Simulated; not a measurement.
# ScN, PBE: a self-consistent calculation at fixed positions

Program: an electronic-structure code (development build), plane waves with its own PAW datasets. The cell is a known structure type with other elements put in, at an estimated volume. It was generated, and needn't be a real material.

## Input

Lengths are in Å, energies in eV and positions fractional. Keys for the starting density, mixing and convergence are left out.

```yaml
crystal:
  lattice:
    - [3.115951, 0.0, 0.0]
    - [0.0, 3.115951, 0.0]
    - [0.0, 0.0, 3.115951]
  atoms:
    - { symbol: Sc, position: [0.5, 0.5, 0.5] }
    - { symbol: "N", position: [0.0, 0.0, 0.0] }
kpoints:
  mp_grid: { grid: [6, 6, 6], shift: [0.0, 0.0, 0.0] }
magnetization:
  spin_polarized: false
scf:
  occupations: { method: gaussian, width: 0.0149 }
  lower_state_search: "off"
hamiltonian:
  pseudopotentials: { kind: paw }
  xc: pbe
basis:
  ecutwfc: 420
```

## Result

- Free energy: -2520.4601 eV per cell, -1260.2300 eV per atom (its zero depends on the PAW datasets)
- Energy extrapolated to zero smearing: -2520.4598 eV per cell
- Valence electrons: 16
- k-points at the start of the run: 20
- Spin: not polarised

Electrons near each atom are the smooth valence density's integral over a sphere (radii in Å: Sc 1.40, N 1.02). The spheres may overlap, only waves up to 11 Å⁻¹ are summed, and the values aren't ionic charges.

| Atom | Electrons |
|---|---|
| Sc 1 | 9.29 |
| N 2 | 4.54 |

Long-wave Fourier components of the smooth valence density, as the integral over the cell of the density times exp(-iG·r), in electrons:

| h k l | d, Å | Re | Im |
|---|---|---|---|
| 0 0 1 | 3.116 | -2.86 | 0.00 |
| 0 1 0 | 3.116 | -2.86 | 0.00 |
| 1 0 0 | 3.116 | -2.86 | 0.00 |
| 0 1 1 | 2.203 | 6.95 | 0.00 |
| 0 1 -1 | 2.203 | 6.95 | 0.00 |
| 1 0 1 | 2.203 | 6.95 | 0.00 |
| 1 0 -1 | 2.203 | 6.95 | 0.00 |
| 1 1 0 | 2.203 | 6.95 | 0.00 |
| 1 -1 0 | 2.203 | 6.95 | 0.00 |
| 1 1 1 | 1.799 | -2.01 | 0.00 |
| 1 1 -1 | 1.799 | -2.01 | 0.00 |
| 1 -1 1 | 1.799 | -2.01 | 0.00 |
| 1 -1 -1 | 1.799 | -2.01 | 0.00 |
| 0 0 2 | 1.558 | 3.62 | 0.00 |

This state isn't known to be the ground state.
